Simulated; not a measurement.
# Cl8Tl2PdHg2, r2SCAN: a self-consistent calculation at fixed positions

Program: an electronic-structure code (development build), plane waves with its own PAW datasets. The cell is disordered. It was generated, and needn't be a real material.

## Input

Lengths are in Å, energies in eV and positions fractional. Keys for the starting density, mixing and convergence are left out.

```yaml
crystal:
  lattice:
    - [7.494817, -0.920896, 0.198674]
    - [-0.541509, 6.264468, -2.069953]
    - [-0.353778, 0.990874, 7.520273]
  atoms:
    - { symbol: Cl, position: [0.926934, 0.777975, 0.892952] }
    - { symbol: Cl, position: [0.725661, 0.386683, 0.034224] }
    - { symbol: Tl, position: [0.867152, 0.184796, 0.67997] }
    - { symbol: Tl, position: [0.074933, 0.188563, 0.283949] }
    - { symbol: Pd, position: [0.289552, 0.495937, 0.727412] }
    - { symbol: Cl, position: [0.636219, 0.723559, 0.58574] }
    - { symbol: Cl, position: [0.247063, 0.114388, 0.91419] }
    - { symbol: Hg, position: [0.568415, 0.916667, 0.966198] }
    - { symbol: Hg, position: [0.078769, 0.791837, 0.525011] }
    - { symbol: Cl, position: [0.496667, 0.361339, 0.319037] }
    - { symbol: Cl, position: [0.126114, 0.607798, 0.132082] }
    - { symbol: Cl, position: [0.770541, 0.781321, 0.255871] }
    - { symbol: Cl, position: [0.445317, 0.098277, 0.59848] }
kpoints:
  mp_grid: { grid: [3, 3, 3], shift: [0.5, 0.0, 0.5] }
magnetization:
  spin_polarized: false
scf:
  occupations: { method: fermi_dirac }
  lower_state_search: "off"
hamiltonian:
  pseudopotentials: { kind: paw }
  xc: r2scan
basis:
  ecutwfc: 500
```

## Result

- Free energy: -66227.0890 eV per cell, -5094.3915 eV per atom (its zero depends on the PAW datasets)
- Energy extrapolated to zero smearing: -66226.8705 eV per cell
- Valence electrons: 140
- k-points at the start of the run: 14
- Spin: not polarised

Electrons near each atom are the smooth valence density's integral over a sphere (radii in Å: Cl 1.28, Tl 1.40, Pd 1.40, Hg 1.40). The spheres may overlap, only waves up to 11 Å⁻¹ are summed, and the values aren't ionic charges.

| Atom | Electrons |
|---|---|
| Cl 1 | 6.04 |
| Cl 2 | 6.04 |
| Tl 3 | 11.10 |
| Tl 4 | 11.10 |
| Pd 5 | 16.77 |
| Cl 6 | 6.04 |
| Cl 7 | 6.08 |
| Hg 8 | 18.25 |
| Hg 9 | 18.33 |
| Cl 10 | 6.01 |
| Cl 11 | 6.06 |
| Cl 12 | 6.08 |
| Cl 13 | 6.06 |

Long-wave Fourier components of the smooth valence density, as its integral over the cell times exp(-iG·r), in electrons:

| h k l | d, Å | Re | Im |
|---|---|---|---|
| 0 0 1 | 7.444 | -2.47 | 18.3 |
| 1 0 0 | 7.372 | 6.80 | -6.97 |
| 0 1 0 | 6.356 | 9.76 | 10.9 |
| 1 0 -1 | 5.450 | -25.4 | 19.8 |
| 1 -1 0 | 5.426 | 3.56 | 9.78 |
| 0 1 -1 | 5.376 | 9.09 | -2.20 |
| 1 0 1 | 5.049 | -10.9 | 4.68 |
| 1 -1 1 | 4.633 | -23.6 | 4.55 |
| 0 1 1 | 4.428 | 1.56 | -2.97 |
| 1 1 0 | 4.372 | -4.68 | 17.6 |
| 1 -1 -1 | 4.173 | 4.30 | 21.2 |
| 1 1 -1 | 4.103 | -11.2 | -14.5 |
| 0 0 2 | 3.722 | 4.05 | -7.64 |
| 2 0 0 | 3.686 | 6.58 | -17.7 |

This state isn't known to be the ground state.
